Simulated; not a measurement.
# Fe12N4, PBE: a self-consistent calculation at fixed positions

Program: an electronic-structure code (development build), plane waves with its own PAW datasets. The cell is a slab in vacuum. It was generated, and needn't be a real material.

## Input

Lengths are in Å, energies in eV and positions fractional. Keys for the starting density, mixing and convergence are left out.

```yaml
crystal:
  lattice:
    - [4.830545, 0.0, 0.0]
    - [-2.400111, -4.187058, 0.0]
    - [0.0, 0.0, 18.736163]
  atoms:
    - { symbol: Fe, position: [0.352924, 0.338926, 0.207553] }
    - { symbol: Fe, position: [0.330079, 0.326191, 0.438774] }
    - { symbol: Fe, position: [0.977868, 0.637078, 0.20635] }
    - { symbol: Fe, position: [0.016639, 0.716624, 0.445704] }
    - { symbol: Fe, position: [0.655798, 0.019057, 0.210105] }
    - { symbol: Fe, position: [0.671449, 0.004176, 0.440041] }
    - { symbol: Fe, position: [0.663655, 0.664639, 0.086325] }
    - { symbol: Fe, position: [0.639592, 0.653437, 0.333616] }
    - { symbol: Fe, position: [0.317226, 0.979386, 0.088062] }
    - { symbol: Fe, position: [0.319189, 0.005109, 0.326788] }
    - { symbol: Fe, position: [0.985223, 0.314047, 0.090965] }
    - { symbol: Fe, position: [0.995283, 0.348385, 0.333829] }
    - { symbol: "N", position: [0.652559, 0.334135, 0.033196] }
    - { symbol: "N", position: [0.658915, 0.340901, 0.273308] }
    - { symbol: "N", position: [0.329243, 0.637174, 0.151923] }
    - { symbol: "N", position: [0.332495, 0.662013, 0.384492] }
kpoints:
  mp_grid: { grid: [4, 4, 1], shift: [0.0, 0.0, 0.0] }
magnetization:
  spin_polarized: false
scf:
  occupations: { method: fermi_dirac }
  lower_state_search: "off"
hamiltonian:
  pseudopotentials: { kind: paw }
  xc: pbe
basis:
  ecutwfc: 420
```

## Result

- Free energy: -55290.6469 eV per cell, -3455.6654 eV per atom (its zero depends on the PAW datasets)
- Energy extrapolated to zero smearing: -55289.9602 eV per cell
- Valence electrons: 212
- k-points at the start of the run: 10
- Spin: not polarised

Electrons near each atom are the smooth valence density's integral over a sphere (radii in Å: Fe 1.40, N 1.02). The spheres may overlap, only waves up to 11 Å⁻¹ are summed, and the values aren't ionic charges.

| Atom | Electrons |
|---|---|
| Fe 1 | 16.20 |
| Fe 2 | 15.72 |
| Fe 3 | 15.91 |
| Fe 4 | 15.48 |
| Fe 5 | 15.85 |
| Fe 6 | 15.61 |
| Fe 7 | 15.90 |
| Fe 8 | 16.36 |
| Fe 9 | 15.66 |
| Fe 10 | 15.99 |
| Fe 11 | 15.76 |
| Fe 12 | 16.16 |
| N 13 | 4.68 |
| N 14 | 5.11 |
| N 15 | 5.03 |
| N 16 | 5.19 |

Long-wave Fourier components of the smooth valence density, as its integral over the cell times exp(-iG·r), in electrons:

| h k l | d, Å | Re | Im |
|---|---|---|---|
| 0 0 1 | 18.736 | -11.5 | -143 |
| 0 0 2 | 9.368 | -10.4 | 5.45 |
| 0 0 3 | 6.245 | -7.54 | -53.8 |
| 0 0 4 | 4.684 | -20.6 | 5.88 |
| 1 0 0 | 4.191 | -9.98 | -0.24 |
| 0 1 0 | 4.187 | -7.76 | -1.89 |
| 1 -1 0 | 4.178 | -6.61 | -3.88 |
| 1 0 1 | 4.090 | -2.59 | 13.7 |
| 1 0 -1 | 4.090 | -1.05 | -2.26 |
| 0 1 1 | 4.086 | -6.42 | 3.26 |
| 0 1 -1 | 4.086 | -1.74 | -11.7 |
| 1 -1 1 | 4.078 | -5.27 | 3.09 |
| 1 -1 -1 | 4.078 | -2.28 | -8.83 |
| 1 0 2 | 3.825 | 7.34 | -1.37 |

This state isn't known to be the ground state.
